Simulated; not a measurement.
# S6P2Tl2, r2SCAN: a self-consistent calculation at fixed positions

Program: an electronic-structure code (development build), plane waves with its own PAW datasets. The cell matches entry 7222697 of the Crystallography Open Database, at 1.004 times its volume per atom.

## Input

Lengths are in Å, energies in eV and positions fractional. Keys for the starting density, mixing and convergence are left out.

```yaml
crystal:
  lattice:
    - [0.0, 6.900108, 0.0]
    - [3.970666, -3.450054, 4.514805]
    - [3.970666, 3.450054, -4.514805]
  atoms:
    - { symbol: S, position: [0.5, 0.3051, 0.3051] }
    - { symbol: S, position: [0.5, 0.6949, 0.6949] }
    - { symbol: P, position: [0.3372, 0.3372, 0.6628] }
    - { symbol: P, position: [0.6628, 0.6628, 0.3372] }
    - { symbol: Tl, position: [0.0, 0.7351, 0.7351] }
    - { symbol: Tl, position: [0.0, 0.2649, 0.2649] }
    - { symbol: S, position: [0.4647, 0.222, 0.778] }
    - { symbol: S, position: [0.9793, 0.222, 0.778] }
    - { symbol: S, position: [0.5353, 0.778, 0.222] }
    - { symbol: S, position: [0.0207, 0.778, 0.222] }
kpoints:
  mp_grid: { grid: [4, 3, 3], shift: [0.5, 0.0, 0.0] }
magnetization:
  spin_polarized: false
scf:
  occupations: { method: fermi_dirac }
  lower_state_search: "off"
hamiltonian:
  pseudopotentials: { kind: paw }
  xc: r2scan
basis:
  ecutwfc: 500
```

## Result

- Free energy: -29874.5897 eV per cell, -2987.4590 eV per atom (its zero depends on the PAW datasets)
- Energy extrapolated to zero smearing: -29874.5897 eV per cell
- Valence electrons: 72
- k-points at the start of the run: 12
- Spin: not polarised

Electrons near each atom are the smooth valence density's integral over a sphere (radii in Å: S 1.32, P 1.39, Tl 1.40). The spheres may overlap, only waves up to 11 Å⁻¹ are summed, and the values aren't ionic charges.

| Atom | Electrons |
|---|---|
| S 1 | 5.50 |
| S 2 | 5.50 |
| P 3 | 5.63 |
| P 4 | 5.63 |
| Tl 5 | 11.12 |
| Tl 6 | 11.12 |
| S 7 | 5.47 |
| S 8 | 5.47 |
| S 9 | 5.47 |
| S 10 | 5.47 |

Long-wave Fourier components of the smooth valence density, as its integral over the cell times exp(-iG·r), in electrons:

| h k l | d, Å | Re | Im |
|---|---|---|---|
| 0 0 1 | 5.963 | -5.75 | 0.00 |
| 0 1 0 | 5.963 | -5.75 | 0.00 |
| 1 0 0 | 5.483 | 8.13 | 0.00 |
| 1 -1 1 | 5.483 | 8.13 | 0.00 |
| 1 0 1 | 5.209 | 8.85 | 0.00 |
| 1 -1 0 | 5.209 | 8.85 | 0.00 |
| 0 1 -1 | 4.515 | 8.67 | 0.00 |
| 0 1 1 | 3.971 | -2.67 | 0.00 |
| 2 -1 1 | 3.450 | 13.0 | 0.00 |
| 1 0 -1 | 3.412 | -1.83 | 0.00 |
| 1 1 0 | 3.412 | -1.83 | 0.00 |
| 1 -2 1 | 3.412 | -1.83 | 0.00 |
| 1 -1 2 | 3.412 | -1.83 | 0.00 |
| 1 0 2 | 3.216 | -11.9 | 0.00 |

This state isn't known to be the ground state.
